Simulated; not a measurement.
# N4C4Na4S3, a composed functional: a self-consistent calculation at fixed positions

Program: an electronic-structure code (development build), plane waves with its own PAW datasets. The cell is a crystal's, with a point defect. It was generated, and needn't be a real material.

## Input

Lengths are in Å, energies in eV and positions fractional. Keys for the starting density, mixing and convergence are left out.

```yaml
crystal:
  lattice:
    - [3.962347, 0.015419, 0.002703]
    - [0.021403, 5.560058, 0.005344]
    - [0.008892, 0.012668, 13.159154]
  atoms:
    - { symbol: "N", position: [0.225784, 0.701914, 0.065394] }
    - { symbol: "N", position: [0.254598, 0.804475, 0.562552] }
    - { symbol: "N", position: [0.759156, 0.291143, 0.93848] }
    - { symbol: "N", position: [0.758169, 0.208077, 0.435872] }
    - { symbol: C, position: [0.232088, 0.884159, 0.112667] }
    - { symbol: C, position: [0.241858, 0.623876, 0.614297] }
    - { symbol: C, position: [0.750474, 0.120205, 0.88731] }
    - { symbol: C, position: [0.756934, 0.376053, 0.388679] }
    - { symbol: Na, position: [0.26837, 0.944095, 0.390918] }
    - { symbol: Na, position: [0.259892, 0.565205, 0.889834] }
    - { symbol: Na, position: [0.766041, 0.056132, 0.603283] }
    - { symbol: Na, position: [0.743551, 0.425014, 0.10799] }
    - { symbol: S, position: [0.254482, 0.124369, 0.190279] }
    - { symbol: S, position: [0.281386, 0.369468, 0.68831] }
    - { symbol: S, position: [0.744875, 0.889544, 0.814525] }
kpoints:
  mp_grid: { grid: [5, 3, 2], shift: [0.5, 0.5, 0.5] }
magnetization:
  spin_polarized: false
scf:
  occupations: { method: fermi_dirac }
  lower_state_search: "off"
hamiltonian:
  pseudopotentials: { kind: paw }
  xc: { exchange: b88, correlation: lyp }
total_charge: 1
basis:
  ecutwfc: 420
```

## Result

- Free energy: -11233.0106 eV per cell, -748.8674 eV per atom (its zero depends on the PAW datasets)
- Energy extrapolated to zero smearing: -11232.8924 eV per cell
- Valence electrons: 89
- k-points at the start of the run: 15
- Spin: not polarised

Electrons near each atom are the smooth valence density's integral over a sphere (radii in Å: N 1.02, C 1.06, Na 1.40, S 1.32). The spheres may overlap, only waves up to 11 Å⁻¹ are summed, and the values aren't ionic charges.

| Atom | Electrons |
|---|---|
| N 1 | 5.25 |
| N 2 | 5.20 |
| N 3 | 5.32 |
| N 4 | 5.44 |
| C 5 | 4.69 |
| C 6 | 4.55 |
| C 7 | 4.91 |
| C 8 | 4.62 |
| Na 9 | 8.22 |
| Na 10 | 8.27 |
| Na 11 | 8.32 |
| Na 12 | 8.27 |
| S 13 | 5.50 |
| S 14 | 5.43 |
| S 15 | 5.67 |

Long-wave Fourier components of the smooth valence density, as its integral over the cell times exp(-iG·r), in electrons:

| h k l | d, Å | Re | Im |
|---|---|---|---|
| 0 0 1 | 13.159 | 1.94 | 4.95 |
| 0 0 2 | 6.580 | 11.6 | -3.05 |
| 0 1 0 | 5.560 | 4.52 | -4.60 |
| 0 1 1 | 5.125 | -20.1 | -1.80 |
| 0 1 -1 | 5.118 | -12.8 | 3.81 |
| 0 0 3 | 4.386 | -4.41 | -1.46 |
| 0 1 2 | 4.251 | 0.74 | 3.46 |
| 0 1 -2 | 4.243 | -3.75 | -0.09 |
| 1 0 0 | 3.962 | -0.25 | -3.30 |
| 1 0 1 | 3.795 | -2.55 | 1.00 |
| 1 0 -1 | 3.793 | 3.35 | 1.50 |
| 0 1 3 | 3.447 | -0.84 | -0.14 |
| 0 1 -3 | 3.441 | -0.21 | -3.86 |
| 1 0 2 | 3.396 | 1.18 | 1.65 |

This state isn't known to be the ground state.
